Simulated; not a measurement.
# C4H6Re, r2SCAN: a self-consistent calculation at fixed positions

Program: an electronic-structure code (development build), plane waves with its own PAW datasets. The cell is a crystal's, with a point defect. It was generated, and needn't be a real material.

## Input

Lengths are in Å, energies in eV and positions fractional. Keys for the starting density, mixing and convergence are left out.

```yaml
crystal:
  lattice:
    - [4.002364, 3.496029, -0.018249]
    - [3.949868, -3.437811, -0.033915]
    - [0.897705, -0.003355, -4.413497]
  atoms:
    - { symbol: C, position: [0.074262, 0.071162, 0.91521] }
    - { symbol: C, position: [0.919643, 0.922728, 0.08588] }
    - { symbol: C, position: [0.269264, 0.275405, 0.725131] }
    - { symbol: C, position: [0.731898, 0.719555, 0.287625] }
    - { symbol: H, position: [0.26552, 0.263106, 0.44796] }
    - { symbol: H, position: [0.737882, 0.728295, 0.544663] }
    - { symbol: H, position: [0.493036, 0.222492, 0.779384] }
    - { symbol: H, position: [0.782006, 0.518103, 0.220799] }
    - { symbol: H, position: [0.512377, 0.780933, 0.233703] }
    - { symbol: H, position: [0.215385, 0.491739, 0.752988] }
    - { symbol: Re, position: [0.789463, 0.427996, 0.842773] }
kpoints:
  mp_grid: { grid: [4, 4, 4], shift: [0.0, 0.0, 0.0] }
magnetization:
  spin_polarized: false
scf:
  occupations: { method: tetrahedron }
  lower_state_search: "off"
hamiltonian:
  pseudopotentials: { kind: paw }
  xc: r2scan
basis:
  ecutwfc: 500
```

## Result

- Free energy: -11971.3427 eV per cell, -1088.3039 eV per atom (its zero depends on the PAW datasets)
- Valence electrons: 37
- k-points at the start of the run: 36
- Spin: not polarised

Electrons near each atom are the smooth valence density's integral over a sphere (radii in Å: C 1.06, H 0.66, Re 1.40). The spheres may overlap, only waves up to 11 Å⁻¹ are summed, and the values aren't ionic charges.

| Atom | Electrons |
|---|---|
| C 1 | 4.26 |
| C 2 | 4.16 |
| C 3 | 4.09 |
| C 4 | 4.18 |
| H 5 | 0.69 |
| H 6 | 0.82 |
| H 7 | 0.73 |
| H 8 | 0.88 |
| H 9 | 0.72 |
| H 10 | 0.79 |
| Re 11 | 13.47 |

Long-wave Fourier components of the smooth valence density, as its integral over the cell times exp(-iG·r), in electrons:

| h k l | d, Å | Re | Im |
|---|---|---|---|
| 1 0 0 | 5.217 | 6.61 | 12.0 |
| 0 1 0 | 5.137 | -7.54 | -5.21 |
| 0 0 1 | 4.407 | 9.11 | 9.32 |
| 1 1 0 | 3.891 | -2.22 | -9.98 |
| 1 0 1 | 3.615 | 5.16 | 7.32 |
| 0 1 1 | 3.602 | 10.6 | -9.77 |
| 1 -1 0 | 3.467 | 5.33 | -7.50 |
| 1 1 1 | 3.270 | 11.1 | -3.18 |
| 1 0 -1 | 3.164 | 5.24 | 2.85 |
| 0 1 -1 | 3.136 | -10.1 | 4.16 |
| 1 -1 -1 | 2.731 | -5.74 | 0.82 |
| 1 -1 1 | 2.719 | 3.44 | -7.21 |
| 1 1 -1 | 2.658 | 0.46 | -5.01 |
| 2 0 0 | 2.608 | -8.66 | 3.33 |

This state isn't known to be the ground state.
